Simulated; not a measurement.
# Mo2Pt4, r2SCAN: a self-consistent calculation at fixed positions

Program: an electronic-structure code (development build), plane waves with its own PAW datasets. The cell is strained, with displaced atoms. It was generated, and needn't be a real material.

## Input

Lengths are in Å, energies in eV and positions fractional. Keys for the starting density, mixing and convergence are left out.

```yaml
crystal:
  lattice:
    - [2.761474, -0.010743, 3.947744]
    - [1.421566, -4.190808, -1.991227]
    - [1.404564, 4.190208, -2.0019]
  atoms:
    - { symbol: Mo, position: [0.034741, 0.039505, 0.041172] }
    - { symbol: Mo, position: [0.473414, 0.504778, 0.537911] }
    - { symbol: Pt, position: [0.512398, 0.138064, 0.88083] }
    - { symbol: Pt, position: [0.030595, 0.645179, 0.390621] }
    - { symbol: Pt, position: [0.989671, 0.371718, 0.640291] }
    - { symbol: Pt, position: [0.509389, 0.819365, 0.137045] }
kpoints:
  mp_grid: { grid: [4, 5, 5], shift: [0.0, 0.0, 0.0] }
magnetization:
  spin_polarized: false
scf:
  occupations: { method: fermi_dirac }
  lower_state_search: "off"
hamiltonian:
  pseudopotentials: { kind: paw }
  xc: r2scan
basis:
  ecutwfc: 500
```

## Result

- Free energy: -60080.6483 eV per cell, -10013.4414 eV per atom (its zero depends on the PAW datasets)
- Energy extrapolated to zero smearing: -60080.5978 eV per cell
- Valence electrons: 100
- k-points at the start of the run: 51
- Spin: not polarised

Electrons near each atom are the smooth valence density's integral over a sphere (radii in Å: Mo 1.40, Pt 1.40). The spheres may overlap, only waves up to 11 Å⁻¹ are summed, and the values aren't ionic charges.

| Atom | Electrons |
|---|---|
| Mo 1 | 12.84 |
| Mo 2 | 13.00 |
| Pt 3 | 17.31 |
| Pt 4 | 17.58 |
| Pt 5 | 17.57 |
| Pt 6 | 17.29 |

Long-wave Fourier components of the smooth valence density, as its integral over the cell times exp(-iG·r), in electrons:

| h k l | d, Å | Re | Im |
|---|---|---|---|
| 1 0 0 | 4.535 | -0.34 | -3.93 |
| 0 1 -1 | 4.191 | 11.7 | 0.90 |
| 0 1 0 | 4.039 | -3.47 | 0.72 |
| 0 0 1 | 4.032 | -0.38 | 0.57 |
| 1 0 -1 | 3.591 | -15.2 | 3.68 |
| 1 -1 0 | 3.584 | -14.2 | 5.05 |
| 1 1 -1 | 3.085 | 1.29 | -3.83 |
| 1 -1 1 | 3.070 | 5.84 | -2.92 |
| 1 1 0 | 2.653 | -8.18 | -1.53 |
| 1 0 1 | 2.647 | -15.8 | 0.58 |
| 1 -1 -1 | 2.407 | 0.69 | 3.08 |
| 0 2 -1 | 2.390 | -1.67 | -7.63 |
| 0 1 -2 | 2.386 | -1.15 | -2.61 |
| 0 1 1 | 2.302 | 41.2 | -5.23 |

This state isn't known to be the ground state.
